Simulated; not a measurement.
# YO2Cu, a composed functional: a self-consistent calculation at fixed positions

Program: an electronic-structure code (development build), plane waves with its own PAW datasets. The cell is a known structure type with other elements put in, then strained and with its atoms displaced. It was generated, and needn't be a real material.

## Input

Lengths are in Å, energies in eV and positions fractional. Keys for the starting density, mixing and convergence are left out.

```yaml
crystal:
  lattice:
    - [-0.056335, 2.975498, -0.028651]
    - [3.419929, -1.552864, 0.070326]
    - [-0.178079, 1.543536, -5.44369]
  atoms:
    - { symbol: "Y", position: [0.479682, 0.4739, 0.539889] }
    - { symbol: O, position: [0.32514, 0.921596, 0.221247] }
    - { symbol: O, position: [0.658188, 0.076676, 0.774825] }
    - { symbol: Cu, position: [0.968818, 0.001329, 0.009223], spin: 1.0 }
kpoints:
  mp_grid: { grid: [4, 3, 2], shift: [0, 0, 0] }
magnetization:
  spin_polarized: true
scf:
  occupations: { method: fermi_dirac, width: 0.0169 }
hamiltonian:
  pseudopotentials: { kind: paw }
  xc:
    exchange: pbe
    correlation: pbe
    exx: [{ coeff: 0.345, omega: 0.852 }, { coeff: 0.097 }]
basis:
  ecutwfc: 420
```

## Result

The hybrid ran on the mesh above. Its free energy and density were then corrected to a 7×5×4 mesh, by adding the change that a PBE run showed between the two meshes.

- Free energy: -11610.7320 eV per cell, -2902.6830 eV per atom (its zero depends on the PAW datasets)
- Valence electrons: 42
- k-points at the start of the run: 14
- Spin: collinear, with every site's spin moment under 0.01 μB

Electrons near each atom are the smooth valence density's integral over a sphere (radii in Å: Y 1.40, O 0.95, Cu 1.40). The spheres may overlap, only waves up to 11 Å⁻¹ are summed, and the values aren't ionic charges.

| Atom | Electrons |
|---|---|
| Y 1 | 8.89 |
| O 2 | 5.66 |
| O 3 | 5.72 |
| Cu 4 | 19.26 |

Long-wave Fourier components of the smooth valence density, as the integral over the cell of the density times exp(-iG·r), in electrons:

| h k l | d, Å | Re | Im |
|---|---|---|---|
| 0 0 1 | 5.425 | 11.1 | 1.05 |
| 0 1 0 | 3.387 | 18.0 | -1.06 |
| 0 1 -1 | 2.931 | 16.2 | 2.79 |
| 0 1 1 | 2.819 | 24.3 | -1.25 |
| 0 0 2 | 2.713 | 9.99 | -4.11 |
| 1 -1 1 | 2.699 | 3.78 | 2.99 |
| 1 -1 0 | 2.654 | 10.9 | 2.30 |
| 1 0 0 | 2.607 | 5.02 | 1.90 |
| 1 0 1 | 2.607 | 10.2 | 0.85 |
| 1 -1 2 | 2.233 | 19.8 | -0.36 |
| 0 1 -2 | 2.164 | 2.85 | -0.65 |
| 1 -1 -1 | 2.158 | 11.2 | 2.55 |
| 1 0 -1 | 2.157 | 20.0 | 4.47 |
| 1 0 2 | 2.156 | 10.4 | 2.26 |

This state isn't known to be the ground state.
